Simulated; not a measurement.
# Cs2Pb2F6, PBE: a self-consistent calculation at fixed positions

Program: an electronic-structure code (development build), plane waves with its own PAW datasets. The cell matches entry 1525672 of the Crystallography Open Database, at 1.039 times its volume per atom.

## Input

Lengths are in Å, energies in eV and positions fractional. Keys for the starting density, mixing and convergence are left out.

```yaml
crystal:
  lattice:
    - [3.468816, 2.00272, 5.442307]
    - [-3.468816, 2.00272, 5.442307]
    - [0.0, -4.005451, 5.442307]
  atoms:
    - { symbol: Cs, position: [0.2428, 0.2428, 0.2428] }
    - { symbol: Cs, position: [0.7428, 0.7428, 0.7428] }
    - { symbol: Pb, position: [0.9924, 0.9924, 0.9924] }
    - { symbol: Pb, position: [0.4924, 0.4924, 0.4924] }
    - { symbol: F, position: [0.7819, 0.6854, 0.2827] }
    - { symbol: F, position: [0.2827, 0.7819, 0.6854] }
    - { symbol: F, position: [0.6854, 0.2827, 0.7819] }
    - { symbol: F, position: [0.7827, 0.1854, 0.2819] }
    - { symbol: F, position: [0.1854, 0.2819, 0.7827] }
    - { symbol: F, position: [0.2819, 0.7827, 0.1854] }
kpoints:
  mp_grid: { grid: [3, 3, 3], shift: [0.5, 0.5, 0.5] }
magnetization:
  spin_polarized: false
scf:
  occupations: { method: gaussian, width: 0.0145 }
  lower_state_search: "off"
hamiltonian:
  pseudopotentials: { kind: paw }
  xc: pbe
basis:
  ecutwfc: 420
```

## Result

- Free energy: -40013.0176 eV per cell, -4001.3018 eV per atom (its zero depends on the PAW datasets)
- Energy extrapolated to zero smearing: -40013.0176 eV per cell
- Valence electrons: 88
- k-points at the start of the run: 6
- Spin: not polarised

Electrons near each atom are the smooth valence density's integral over a sphere (radii in Å: Cs 1.40, Pb 1.40, F 0.96). The spheres may overlap, only waves up to 11 Å⁻¹ are summed, and the values aren't ionic charges.

| Atom | Electrons |
|---|---|
| Cs 1 | 6.69 |
| Cs 2 | 6.69 |
| Pb 3 | 11.81 |
| Pb 4 | 11.81 |
| F 5 | 6.67 |
| F 6 | 6.67 |
| F 7 | 6.67 |
| F 8 | 6.67 |
| F 9 | 6.67 |
| F 10 | 6.67 |

Long-wave Fourier components of the smooth valence density, as its integral over the cell times exp(-iG·r), in electrons:

| h k l | d, Å | Re | Im |
|---|---|---|---|
| 1 0 1 | 4.839 | 21.6 | -4.21 |
| 1 1 0 | 4.839 | 21.6 | -4.21 |
| 0 1 1 | 4.839 | 21.6 | -4.21 |
| 1 -1 0 | 3.469 | 12.9 | 0.00 |
| 0 1 -1 | 3.469 | 12.9 | 0.00 |
| 1 0 -1 | 3.469 | 12.9 | 0.00 |
| 2 1 1 | 3.376 | 12.8 | -0.09 |
| 1 1 2 | 3.376 | 12.8 | -0.09 |
| 1 2 1 | 3.376 | 12.8 | -0.09 |
| 1 0 2 | 2.925 | -12.5 | -0.01 |
| 1 2 0 | 2.925 | 12.5 | 0.01 |
| 2 0 1 | 2.925 | 12.5 | 0.01 |
| 2 1 0 | 2.925 | -12.5 | -0.01 |
| 0 1 2 | 2.925 | 12.5 | 0.01 |

This state isn't known to be the ground state.
